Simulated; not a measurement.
# HoFe5, PBE: a self-consistent calculation at fixed positions

Program: an electronic-structure code (development build), plane waves with its own PAW datasets. The cell is a known structure type with other elements put in, then strained and with its atoms displaced. It was generated, and needn't be a real material.

## Input

Lengths are in Å, energies in eV and positions fractional. Keys for the starting density, mixing and convergence are left out.

```yaml
crystal:
  lattice:
    - [2.511181, 4.364567, 0.01159]
    - [-2.527978, 4.374265, 0.020015]
    - [-0.006598, 0.014288, 3.947702]
  atoms:
    - { symbol: Ho, position: [0.029766, 0.011362, 0.993082] }
    - { symbol: Fe, position: [0.578254, 0.467209, 0.471971] }
    - { symbol: Fe, position: [0.516095, 0.973912, 0.478719] }
    - { symbol: Fe, position: [0.089611, 0.436139, 0.444187] }
    - { symbol: Fe, position: [0.328171, 0.345431, 0.977218] }
    - { symbol: Fe, position: [0.665402, 0.64785, 0.056095] }
kpoints:
  mp_grid: { grid: [4, 4, 5], shift: [0.0, 0.0, 0.5] }
magnetization:
  spin_polarized: true
scf:
  occupations: { method: gaussian, width: 0.2665 }
hamiltonian:
  pseudopotentials: { kind: paw }
  xc: pbe
basis:
  ecutwfc: 420
```

## Result

- Free energy: -33720.2170 eV per cell, -5620.0362 eV per atom (its zero depends on the PAW datasets)
- Energy extrapolated to zero smearing: -33720.0568 eV per cell
- Valence electrons: 101
- k-points at the start of the run: 42
- Spin: collinear
- Total spin moment of the cell: about 12.6 μB

Electrons near each atom are the smooth valence density's integral over a sphere (radii in Å: Ho 1.40, Fe 1.40). The spheres may overlap, only waves up to 11 Å⁻¹ are summed, and the values aren't ionic charges. The spin moments are the program's own, from other spheres that don't overlap.

| Atom | Electrons | Spin moment, μB |
|---|---|---|
| Ho 1 | 18.95 | 3.65 |
| Fe 2 | 16.19 | 1.73 |
| Fe 3 | 15.98 | 2.01 |
| Fe 4 | 16.21 | 1.50 |
| Fe 5 | 16.05 | 1.94 |
| Fe 6 | 16.27 | 1.64 |

Long-wave Fourier components of the smooth valence density, as its integral over the cell times exp(-iG·r), in electrons:

| h k l | d, Å | Re | Im |
|---|---|---|---|
| 0 1 0 | 4.373 | -11.5 | -7.38 |
| 1 1 0 | 4.369 | -9.30 | -7.23 |
| 1 0 0 | 4.358 | -10.8 | -2.84 |
| 0 0 1 | 3.948 | 2.98 | -10.5 |
| 1 1 1 | 2.940 | 9.61 | 3.67 |
| 0 1 1 | 2.940 | 13.0 | 8.98 |
| 1 0 1 | 2.927 | 18.3 | -2.10 |
| 1 0 -1 | 2.925 | 10.4 | -5.64 |
| 0 1 -1 | 2.921 | 7.32 | -3.13 |
| 1 1 -1 | 2.919 | 19.4 | -5.87 |
| 1 2 0 | 2.526 | 21.0 | -1.54 |
| 1 -1 0 | 2.520 | 24.1 | 3.17 |
| 2 1 0 | 2.518 | 26.2 | 9.80 |
| 0 2 0 | 2.186 | 27.5 | 11.4 |

This state isn't known to be the ground state. An open f shell has many self-consistent states, and a run often ends in a higher one.
